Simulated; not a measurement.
# Ca2Mg4, PBE0: a self-consistent calculation at fixed positions

Program: an electronic-structure code (development build), plane waves with its own PAW datasets. The cell is a known structure type with other elements put in, then strained and with its atoms displaced. It was generated, and needn't be a real material.

## Input

Lengths are in Å, energies in eV and positions fractional. Keys for the starting density, mixing and convergence are left out.

```yaml
crystal:
  lattice:
    - [-0.049659, 4.074588, 4.143081]
    - [4.222678, -0.224017, 4.31744]
    - [4.029437, 4.055706, -0.030776]
  atoms:
    - { symbol: Ca, position: [0.056306, 0.973814, 0.003503] }
    - { symbol: Ca, position: [0.293548, 0.245552, 0.219331] }
    - { symbol: Mg, position: [0.595316, 0.658822, 0.640481] }
    - { symbol: Mg, position: [0.165013, 0.560387, 0.629504] }
    - { symbol: Mg, position: [0.619026, 0.651905, 0.080404] }
    - { symbol: Mg, position: [0.688532, 0.063664, 0.623042] }
kpoints:
  mp_grid: { grid: [2, 2, 2], shift: [0, 0, 0] }
magnetization:
  spin_polarized: false
scf:
  occupations: { method: gaussian, width: 0.2452 }
hamiltonian:
  pseudopotentials: { kind: paw }
  xc: pbe0
basis:
  ecutwfc: 420
```

## Result

The hybrid ran on the mesh above. Its free energy and density were then corrected to a 4×4×4 mesh, by adding the change that a PBE run showed between the two meshes.

- Free energy: -11331.9771 eV per cell, -1888.6628 eV per atom (its zero depends on the PAW datasets)
- Valence electrons: 60
- k-points at the start of the run: 8
- Spin: not polarised

Electrons near each atom are the smooth valence density's integral over a sphere (radii in Å: Ca 1.40, Mg 1.40). The spheres may overlap, only waves up to 11 Å⁻¹ are summed, and the values aren't ionic charges.

| Atom | Electrons |
|---|---|
| Ca 1 | 8.43 |
| Ca 2 | 8.39 |
| Mg 3 | 9.05 |
| Mg 4 | 8.99 |
| Mg 5 | 9.07 |
| Mg 6 | 9.03 |

Long-wave Fourier components of the smooth valence density, as its integral over the cell times exp(-iG·r), in electrons:

| h k l | d, Å | Re | Im |
|---|---|---|---|
| 0 1 0 | 5.067 | -1.84 | 7.68 |
| 1 0 0 | 4.798 | -7.06 | 1.20 |
| 0 0 1 | 4.763 | -0.82 | 6.96 |
| 1 1 1 | 4.718 | -1.78 | -8.41 |
| 1 1 0 | 4.240 | -2.36 | 0.37 |
| 1 0 1 | 4.168 | -3.13 | -2.12 |
| 0 1 1 | 4.144 | -3.45 | -0.25 |
| 0 1 -1 | 3.045 | 11.5 | 2.81 |
| 1 -1 0 | 3.026 | 13.0 | 9.18 |
| 1 2 1 | 3.012 | 11.0 | 2.73 |
| 1 0 -1 | 2.917 | 9.44 | -1.78 |
| 2 1 1 | 2.905 | 9.13 | -5.55 |
| 1 1 2 | 2.858 | 11.3 | -1.11 |
| 1 2 0 | 2.620 | 18.7 | 10.9 |

This state isn't known to be the ground state.
